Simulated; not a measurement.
# Mn2DySi2, PBE: a self-consistent calculation at fixed positions

Program: an electronic-structure code (development build), plane waves with its own PAW datasets. The cell is a slab in vacuum. It was generated, and needn't be a real material.

## Input

Lengths are in Å, energies in eV and positions fractional. Keys for the starting density, mixing and convergence are left out.

```yaml
crystal:
  lattice:
    - [5.860315, 0.0, 0.0]
    - [1.276818, -3.669247, 0.0]
    - [0.0, 0.0, 13.591641]
  atoms:
    - { symbol: Mn, position: [0.669599, 0.174249, 0.164899] }
    - { symbol: Mn, position: [0.529717, 0.717911, 0.024182] }
    - { symbol: Dy, position: [0.214289, 0.913621, 0.23224] }
    - { symbol: Si, position: [0.304429, 0.338387, 0.063547] }
    - { symbol: Si, position: [0.870104, 0.560295, 0.135995] }
kpoints:
  mp_grid: { grid: [3, 5, 1], shift: [0.0, 0.0, 0.0] }
magnetization:
  spin_polarized: false
scf:
  occupations: { method: fermi_dirac }
  lower_state_search: "off"
hamiltonian:
  pseudopotentials: { kind: paw }
  xc: pbe
basis:
  ecutwfc: 420
```

## Result

- Free energy: -19667.2214 eV per cell, -3933.4443 eV per atom (its zero depends on the PAW datasets)
- Energy extrapolated to zero smearing: -19666.6704 eV per cell
- Valence electrons: 58
- k-points at the start of the run: 8
- Spin: not polarised

Electrons near each atom are the smooth valence density's integral over a sphere (radii in Å: Mn 1.40, Dy 1.40, Si 1.40). The spheres may overlap, only waves up to 11 Å⁻¹ are summed, and the values aren't ionic charges.

| Atom | Electrons |
|---|---|
| Mn 1 | 14.59 |
| Mn 2 | 14.38 |
| Dy 3 | 17.86 |
| Si 4 | 3.42 |
| Si 5 | 3.60 |

Long-wave Fourier components of the smooth valence density, as the integral over the cell of the density times exp(-iG·r), in electrons:

| h k l | d, Å | Re | Im |
|---|---|---|---|
| 0 0 1 | 13.592 | 30.2 | -38.5 |
| 0 0 2 | 6.796 | -9.14 | -25.9 |
| 1 0 0 | 5.535 | -14.7 | -2.89 |
| 1 0 1 | 5.126 | -20.2 | 8.04 |
| 1 0 -1 | 5.126 | -9.83 | 2.43 |
| 0 0 3 | 4.530 | -7.83 | 5.43 |
| 1 0 2 | 4.292 | -5.90 | 17.2 |
| 1 0 -2 | 4.292 | -19.6 | 2.71 |
| 0 1 0 | 3.669 | 12.8 | 7.47 |
| 1 1 0 | 3.662 | 14.0 | -11.5 |
| 0 1 1 | 3.542 | 0.30 | -8.89 |
| 0 1 -1 | 3.542 | 0.00 | 20.3 |
| 1 1 1 | 3.536 | -0.96 | -20.5 |
| 1 1 -1 | 3.536 | 6.50 | 6.90 |

This state isn't known to be the ground state. Spin polarisation was switched off, and a magnetic state may lie much lower.
